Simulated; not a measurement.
# F2Cr4S8, r2SCAN: a self-consistent calculation at fixed positions

Program: an electronic-structure code (development build), plane waves with its own PAW datasets. The cell is a known structure type with other elements put in, then strained and with its atoms displaced. It was generated, and needn't be a real material.

## Input

Lengths are in Å, energies in eV and positions fractional. Keys for the starting density, mixing and convergence are left out.

```yaml
crystal:
  lattice:
    - [0.008247, 4.951599, 4.956148]
    - [4.973243, 0.019342, 4.945054]
    - [4.994446, 4.961707, -0.001861]
  atoms:
    - { symbol: F, position: [0.030616, 0.010687, 0.996829] }
    - { symbol: F, position: [0.239379, 0.235605, 0.243465] }
    - { symbol: Cr, position: [0.593369, 0.626136, 0.649982] }
    - { symbol: Cr, position: [0.130941, 0.647195, 0.630619] }
    - { symbol: Cr, position: [0.642274, 0.601151, 0.144157] }
    - { symbol: Cr, position: [0.631956, 0.113091, 0.636274] }
    - { symbol: S, position: [0.376015, 0.375604, 0.362501] }
    - { symbol: S, position: [0.41194, 0.838082, 0.878897] }
    - { symbol: S, position: [0.401781, 0.393961, 0.830753] }
    - { symbol: S, position: [0.88247, 0.385145, 0.873106] }
    - { symbol: S, position: [0.889847, 0.35049, 0.390699] }
    - { symbol: S, position: [0.849311, 0.908991, 0.827859] }
    - { symbol: S, position: [0.380696, 0.863581, 0.374061] }
    - { symbol: S, position: [0.861955, 0.883629, 0.388086] }
kpoints:
  mp_grid: { grid: [3, 3, 3], shift: [0.5, 0.5, 0.0] }
magnetization:
  spin_polarized: false
scf:
  occupations: { method: fermi_dirac }
  lower_state_search: "off"
hamiltonian:
  pseudopotentials: { kind: paw }
  xc: r2scan
basis:
  ecutwfc: 500
```

## Result

- Free energy: -22392.3194 eV per cell, -1599.4514 eV per atom (its zero depends on the PAW datasets)
- Energy extrapolated to zero smearing: -22392.0269 eV per cell
- Valence electrons: 118
- k-points at the start of the run: 14
- Spin: not polarised

Electrons near each atom are the smooth valence density's integral over a sphere (radii in Å: F 0.96, Cr 1.40, S 1.32). The spheres may overlap, only waves up to 11 Å⁻¹ are summed, and the values aren't ionic charges.

| Atom | Electrons |
|---|---|
| F 1 | 6.62 |
| F 2 | 6.66 |
| Cr 3 | 13.58 |
| Cr 4 | 13.34 |
| Cr 5 | 13.21 |
| Cr 6 | 13.72 |
| S 7 | 5.14 |
| S 8 | 5.32 |
| S 9 | 5.48 |
| S 10 | 5.18 |
| S 11 | 5.23 |
| S 12 | 5.52 |
| S 13 | 5.30 |
| S 14 | 5.18 |

Long-wave Fourier components of the smooth valence density, as its integral over the cell times exp(-iG·r), in electrons:

| h k l | d, Å | Re | Im |
|---|---|---|---|
| 0 0 1 | 5.739 | -11.7 | 14.0 |
| 1 1 1 | 5.737 | -16.2 | -10.4 |
| 1 0 0 | 5.724 | -12.7 | 10.5 |
| 0 1 0 | 5.707 | -9.78 | 11.0 |
| 0 1 1 | 4.980 | -5.93 | -0.82 |
| 1 1 0 | 4.952 | 5.72 | -2.63 |
| 1 0 1 | 4.947 | -0.79 | -2.27 |
| 1 1 2 | 3.520 | 11.7 | -3.53 |
| 1 0 -1 | 3.516 | 11.2 | 3.14 |
| 1 2 1 | 3.507 | 10.2 | -3.39 |
| 2 1 1 | 3.503 | 11.5 | -4.72 |
| 1 -1 0 | 3.499 | 11.3 | 2.81 |
| 0 1 -1 | 3.496 | 11.4 | -3.09 |
| 0 1 2 | 3.006 | 20.8 | 14.2 |

This state isn't known to be the ground state.
